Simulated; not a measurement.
# Ta4Se8Pb4, PBE: a self-consistent calculation at fixed positions

Program: an electronic-structure code (development build), plane waves with its own PAW datasets. The cell is strained, with displaced atoms. It was generated, and needn't be a real material.

## Input

Lengths are in Å, energies in eV and positions fractional. Keys for the starting density, mixing and convergence are left out.

```yaml
crystal:
  lattice:
    - [5.029366, 2.986931, 0.001843]
    - [-3.243854, 5.78497, 0.184406]
    - [-0.1228, 0.21848, 9.303036]
  atoms:
    - { symbol: Ta, position: [0.148227, 0.240763, 0.505628] }
    - { symbol: Ta, position: [0.202403, 0.728721, 0.531353] }
    - { symbol: Ta, position: [0.669635, 0.00636, 0.479604] }
    - { symbol: Ta, position: [0.621641, 0.502217, 0.509118] }
    - { symbol: Se, position: [0.984764, 0.010323, 0.312086] }
    - { symbol: Se, position: [0.961291, 0.497913, 0.304668] }
    - { symbol: Se, position: [0.517838, 0.254611, 0.318121] }
    - { symbol: Se, position: [0.512331, 0.737902, 0.311406] }
    - { symbol: Se, position: [0.012636, 0.981159, 0.705296] }
    - { symbol: Se, position: [0.0019, 0.505606, 0.670953] }
    - { symbol: Se, position: [0.488533, 0.219291, 0.70104] }
    - { symbol: Se, position: [0.510164, 0.752033, 0.684419] }
    - { symbol: Pb, position: [0.983634, 0.997841, 0.007849] }
    - { symbol: Pb, position: [0.984901, 0.483669, 0.989188] }
    - { symbol: Pb, position: [0.488894, 0.269741, 0.00016] }
    - { symbol: Pb, position: [0.477238, 0.754872, 0.007896] }
kpoints:
  mp_grid: { grid: [3, 3, 2], shift: [0.0, 0.0, 0.0] }
magnetization:
  spin_polarized: false
scf:
  occupations: { method: fermi_dirac }
  lower_state_search: "off"
hamiltonian:
  pseudopotentials: { kind: paw }
  xc: pbe
basis:
  ecutwfc: 420
```

## Result

- Free energy: -131113.0101 eV per cell, -8194.5631 eV per atom (its zero depends on the PAW datasets)
- Energy extrapolated to zero smearing: -131112.9030 eV per cell
- Valence electrons: 236
- k-points at the start of the run: 10
- Spin: not polarised

Electrons near each atom are the smooth valence density's integral over a sphere (radii in Å: Ta 1.40, Se 1.40, Pb 1.40). The spheres may overlap, only waves up to 11 Å⁻¹ are summed, and the values aren't ionic charges.

| Atom | Electrons |
|---|---|
| Ta 1 | 11.21 |
| Ta 2 | 11.52 |
| Ta 3 | 11.40 |
| Ta 4 | 11.43 |
| Se 5 | 15.24 |
| Se 6 | 15.06 |
| Se 7 | 15.35 |
| Se 8 | 15.28 |
| Se 9 | 15.16 |
| Se 10 | 15.46 |
| Se 11 | 15.15 |
| Se 12 | 15.46 |
| Pb 13 | 12.02 |
| Pb 14 | 12.00 |
| Pb 15 | 12.02 |
| Pb 16 | 12.00 |

Long-wave Fourier components of the smooth valence density, as the integral over the cell of the density times exp(-iG·r), in electrons:

| h k l | d, Å | Re | Im |
|---|---|---|---|
| 0 0 1 | 9.293 | -41.2 | 1.60 |
| 0 1 0 | 6.623 | -0.59 | -0.03 |
| 1 0 0 | 5.848 | -3.61 | 3.83 |
| 0 1 1 | 5.538 | -1.83 | 0.36 |
| 0 1 -1 | 5.259 | 5.34 | -3.50 |
| 1 0 -1 | 4.950 | -7.15 | -1.85 |
| 1 0 1 | 4.948 | 14.3 | 0.57 |
| 0 0 2 | 4.646 | 1.48 | -2.20 |
| 1 1 0 | 4.439 | 3.40 | -3.38 |
| 1 -1 0 | 4.330 | 0.64 | 2.31 |
| 1 1 1 | 4.063 | -2.78 | -2.62 |
| 1 -1 -1 | 3.981 | -2.82 | -1.28 |
| 1 1 -1 | 3.950 | 4.26 | 4.82 |
| 0 1 2 | 3.905 | 2.80 | 1.91 |

This state isn't known to be the ground state.
